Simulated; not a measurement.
# NiCa7F16, PBE: a self-consistent calculation at fixed positions

Program: an electronic-structure code (development build), plane waves with its own PAW datasets. The cell is a crystal's, with a point defect. It was generated, and needn't be a real material.

## Input

Lengths are in Å, energies in eV and positions fractional. Keys for the starting density, mixing and convergence are left out.

```yaml
crystal:
  lattice:
    - [0.0, 5.51792986, 5.51792986]
    - [5.51792986, 0.0, 5.51792986]
    - [5.51792986, 5.51792986, 0.0]
  atoms:
    - { symbol: Ni, position: [0.0, 0.0, 0.0], spin: 3.0 }
    - { symbol: Ca, position: [0.0, 0.0, 0.5] }
    - { symbol: Ca, position: [0.0, 0.5, 0.0] }
    - { symbol: Ca, position: [0.0, 0.5, 0.5] }
    - { symbol: Ca, position: [0.5, 0.0, 0.0] }
    - { symbol: Ca, position: [0.5, 0.0, 0.5] }
    - { symbol: Ca, position: [0.5, 0.5, 0.0] }
    - { symbol: Ca, position: [0.5, 0.5, 0.5] }
    - { symbol: F, position: [0.125973139, 0.125973139, 0.125973139] }
    - { symbol: F, position: [0.125973139, 0.125973139, 0.622080583] }
    - { symbol: F, position: [0.125973139, 0.622080583, 0.125973139] }
    - { symbol: F, position: [0.125, 0.625, 0.625] }
    - { symbol: F, position: [0.622080583, 0.125973139, 0.125973139] }
    - { symbol: F, position: [0.625, 0.125, 0.625] }
    - { symbol: F, position: [0.625, 0.625, 0.125] }
    - { symbol: F, position: [0.625, 0.625, 0.625] }
    - { symbol: F, position: [0.375, 0.375, 0.375] }
    - { symbol: F, position: [0.375, 0.375, 0.875] }
    - { symbol: F, position: [0.375, 0.875, 0.375] }
    - { symbol: F, position: [0.377919417, 0.874026861, 0.874026861] }
    - { symbol: F, position: [0.875, 0.375, 0.375] }
    - { symbol: F, position: [0.874026861, 0.377919417, 0.874026861] }
    - { symbol: F, position: [0.874026861, 0.874026861, 0.377919417] }
    - { symbol: F, position: [0.874026861, 0.874026861, 0.874026861] }
kpoints:
  mp_grid: { grid: [3, 3, 3], shift: [0.0, 0.0, 0.0] }
magnetization:
  spin_polarized: true
scf:
  occupations: { method: fermi_dirac, width: 0.0509 }
hamiltonian:
  pseudopotentials: { kind: paw }
  xc: pbe
basis:
  ecutwfc: 420
total_charge: 1
```

## Result

- Free energy: -31536.5024 eV per cell, -1314.0209 eV per atom (its zero depends on the PAW datasets)
- Energy extrapolated to zero smearing: -31536.4974 eV per cell
- Valence electrons: 199
- k-points at the start of the run: 4
- Spin: collinear
- Total spin moment of the cell: about 3.0 μB

Electrons near each atom are the smooth valence density's integral over a sphere (radii in Å: Ni 1.38, Ca 1.40, F 0.96). The spheres may overlap, only waves up to 11 Å⁻¹ are summed, and the values aren't ionic charges. The spin moments are the program's own, from other spheres that don't overlap.

| Atom | Electrons | Spin moment, μB |
|---|---|---|
| Ni 1 | 16.40 | 1.89 |
| Ca 2 | 8.45 | 0.00 |
| Ca 3 | 8.45 | 0.00 |
| Ca 4 | 8.45 | 0.00 |
| Ca 5 | 8.45 | 0.00 |
| Ca 6 | 8.45 | 0.00 |
| Ca 7 | 8.45 | 0.00 |
| Ca 8 | 8.44 | 0.00 |
| F 9 | 6.66 | 0.11 |
| F 10 | 6.66 | 0.11 |
| F 11 | 6.66 | 0.11 |
| F 12 | 6.71 | 0.03 |
| F 13 | 6.66 | 0.11 |
| F 14 | 6.71 | 0.03 |
| F 15 | 6.71 | 0.03 |
| F 16 | 6.71 | 0.03 |
| F 17 | 6.71 | 0.03 |
| F 18 | 6.71 | 0.03 |
| F 19 | 6.71 | 0.03 |
| F 20 | 6.66 | 0.11 |
| F 21 | 6.71 | 0.03 |
| F 22 | 6.66 | 0.11 |
| F 23 | 6.66 | 0.11 |
| F 24 | 6.66 | 0.11 |

Long-wave Fourier components of the smooth valence density, as its integral over the cell times exp(-iG·r), in electrons:

| h k l | d, Å | Re | Im |
|---|---|---|---|
| 0 0 1 | 6.372 | 7.57 | 0.00 |
| 0 1 0 | 6.372 | 7.57 | 0.00 |
| 1 0 0 | 6.372 | 7.57 | 0.00 |
| 1 1 1 | 6.372 | 7.57 | 0.00 |
| 0 1 1 | 5.518 | 7.40 | 0.00 |
| 1 0 1 | 5.518 | 7.40 | 0.00 |
| 1 1 0 | 5.518 | 7.40 | 0.00 |
| 1 2 1 | 3.902 | 7.83 | 0.00 |
| 2 1 1 | 3.902 | 7.83 | 0.00 |
| 0 1 -1 | 3.902 | 7.83 | 0.00 |
| 1 0 -1 | 3.902 | 7.83 | 0.00 |
| 1 1 2 | 3.902 | 7.83 | 0.00 |
| 1 -1 0 | 3.902 | 7.83 | 0.00 |
| 0 1 2 | 3.327 | 7.77 | 0.00 |

This state isn't known to be the ground state.
